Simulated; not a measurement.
# Cr2InO8Rb, r2SCAN: a self-consistent calculation at fixed positions

Program: an electronic-structure code (development build), plane waves with its own PAW datasets. The cell is a known structure type with other elements put in, then strained and with its atoms displaced. It was generated, and needn't be a real material.

## Input

Lengths are in Å, energies in eV and positions fractional. Keys for the starting density, mixing and convergence are left out.

```yaml
crystal:
  lattice:
    - [5.504972, 0.142534, -0.127486]
    - [-2.629048, 4.756623, 0.04099]
    - [-0.167066, -0.03443, 7.446319]
  atoms:
    - { symbol: Cr, position: [0.329416, 0.67147, 0.241541] }
    - { symbol: Cr, position: [0.654828, 0.335751, 0.757656] }
    - { symbol: In, position: [0.004812, 0.993894, 0.995417] }
    - { symbol: O, position: [0.333716, 0.657547, 0.49204] }
    - { symbol: O, position: [0.663385, 0.331726, 0.505342] }
    - { symbol: Rb, position: [0.993305, 0.006157, 0.50466] }
    - { symbol: O, position: [0.157529, 0.309584, 0.169821] }
    - { symbol: O, position: [0.700167, 0.850099, 0.17478] }
    - { symbol: O, position: [0.152956, 0.858191, 0.176898] }
    - { symbol: O, position: [0.274654, 0.142476, 0.822514] }
    - { symbol: O, position: [0.865355, 0.69344, 0.827557] }
    - { symbol: O, position: [0.848104, 0.159919, 0.831434] }
kpoints:
  mp_grid: { grid: [4, 4, 3], shift: [0.0, 0.0, 0.0] }
magnetization:
  spin_polarized: false
scf:
  occupations: { method: fermi_dirac, width: 0.0391 }
  lower_state_search: "off"
hamiltonian:
  pseudopotentials: { kind: paw }
  xc: r2scan
basis:
  ecutwfc: 500
```

## Result

- Free energy: -20197.6527 eV per cell, -1683.1377 eV per atom (its zero depends on the PAW datasets)
- Energy extrapolated to zero smearing: -20197.6527 eV per cell
- Valence electrons: 98
- k-points at the start of the run: 26
- Spin: not polarised

Electrons near each atom are the smooth valence density's integral over a sphere (radii in Å: Cr 1.40, In 1.40, O 0.95, Rb 1.40). The spheres may overlap, only waves up to 11 Å⁻¹ are summed, and the values aren't ionic charges.

| Atom | Electrons |
|---|---|
| Cr 1 | 14.41 |
| Cr 2 | 14.19 |
| In 3 | 12.89 |
| O 4 | 5.43 |
| O 5 | 5.41 |
| Rb 6 | 7.50 |
| O 7 | 5.65 |
| O 8 | 5.60 |
| O 9 | 5.76 |
| O 10 | 5.67 |
| O 11 | 5.69 |
| O 12 | 5.70 |

Long-wave Fourier components of the smooth valence density, as its integral over the cell times exp(-iG·r), in electrons:

| h k l | d, Å | Re | Im |
|---|---|---|---|
| 0 0 1 | 7.440 | 9.53 | 0.39 |
| 1 0 0 | 4.883 | 9.36 | -1.39 |
| 0 1 0 | 4.823 | 8.53 | 0.03 |
| 1 -1 0 | 4.673 | 9.06 | -0.96 |
| 1 0 -1 | 4.168 | 37.3 | -1.45 |
| 0 1 -1 | 4.061 | -13.0 | 0.67 |
| 0 1 1 | 4.033 | 37.1 | 0.36 |
| 1 -1 -1 | 4.021 | -13.5 | -2.23 |
| 1 0 1 | 4.003 | -11.3 | 0.17 |
| 1 -1 1 | 3.897 | 36.3 | 0.39 |
| 0 0 2 | 3.720 | -13.6 | 0.35 |
| 1 0 -2 | 3.024 | 17.9 | -0.18 |
| 1 -1 -2 | 2.961 | 5.99 | 1.51 |
| 0 1 -2 | 2.957 | 5.85 | -0.56 |

This state isn't known to be the ground state.
